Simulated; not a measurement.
# Pd4Ge2, HSE06: a self-consistent calculation at fixed positions

Program: an electronic-structure code (development build), plane waves with its own PAW datasets. The cell is a known structure type with other elements put in, at an estimated volume. It was generated, and needn't be a real material.

## Input

Lengths are in Å, energies in eV and positions fractional. Keys for the starting density, mixing and convergence are left out.

```yaml
crystal:
  lattice:
    - [4.366249, 0.0, 0.0]
    - [-2.183125, 3.781286, 0.0]
    - [0.0, 0.0, 5.348726]
  atoms:
    - { symbol: Pd, position: [0.3333, 0.6667, 0.75] }
    - { symbol: Pd, position: [0.6666, 0.3333, 0.25] }
    - { symbol: Ge, position: [0.3333, 0.6667, 0.25] }
    - { symbol: Ge, position: [0.6666, 0.3333, 0.75] }
    - { symbol: Pd, position: [0.0, 0.0, 0.0] }
    - { symbol: Pd, position: [0.0, 0.0, 0.5] }
kpoints:
  mp_grid: { grid: [3, 3, 2], shift: [0, 0, 0] }
magnetization:
  spin_polarized: false
scf:
  occupations: { method: fermi_dirac }
hamiltonian:
  pseudopotentials: { kind: paw }
  xc: hse06
basis:
  ecutwfc: 420
```

## Result

The hybrid ran on the mesh above. Its free energy and density were then corrected to a 5×5×4 mesh, by adding the change that a PBE run showed between the two meshes.

- Free energy: -36495.8518 eV per cell, -6082.6420 eV per atom (its zero depends on the PAW datasets)
- Valence electrons: 100
- k-points at the start of the run: 8
- Spin: not polarised

Electrons near each atom are the smooth valence density's integral over a sphere (radii in Å: Pd 1.40, Ge 1.40). The spheres may overlap, only waves up to 11 Å⁻¹ are summed, and the values aren't ionic charges.

| Atom | Electrons |
|---|---|
| Pd 1 | 17.51 |
| Pd 2 | 17.51 |
| Ge 3 | 13.04 |
| Ge 4 | 13.04 |
| Pd 5 | 17.39 |
| Pd 6 | 17.39 |

Long-wave Fourier components of the smooth valence density, as the integral over the cell of the density times exp(-iG·r), in electrons:

| h k l | d, Å | Re | Im |
|---|---|---|---|
| 0 1 0 | 3.781 | 2.86 | 0.00 |
| 1 0 0 | 3.781 | 2.84 | -0.01 |
| 1 -1 0 | 3.781 | 2.84 | -0.01 |
| 0 1 1 | 3.088 | -3.79 | 0.00 |
| 0 1 -1 | 3.088 | 3.79 | 0.00 |
| 1 0 1 | 3.088 | 3.80 | 0.00 |
| 1 0 -1 | 3.088 | -3.80 | 0.00 |
| 1 -1 1 | 3.088 | -3.80 | 0.00 |
| 1 -1 -1 | 3.088 | 3.80 | 0.00 |
| 0 0 2 | 2.674 | -17.9 | 0.00 |
| 0 1 2 | 2.183 | 33.0 | 0.00 |
| 0 1 -2 | 2.183 | 33.0 | 0.00 |
| 1 0 2 | 2.183 | 33.0 | 0.01 |
| 1 0 -2 | 2.183 | 33.0 | 0.01 |

This state isn't known to be the ground state.
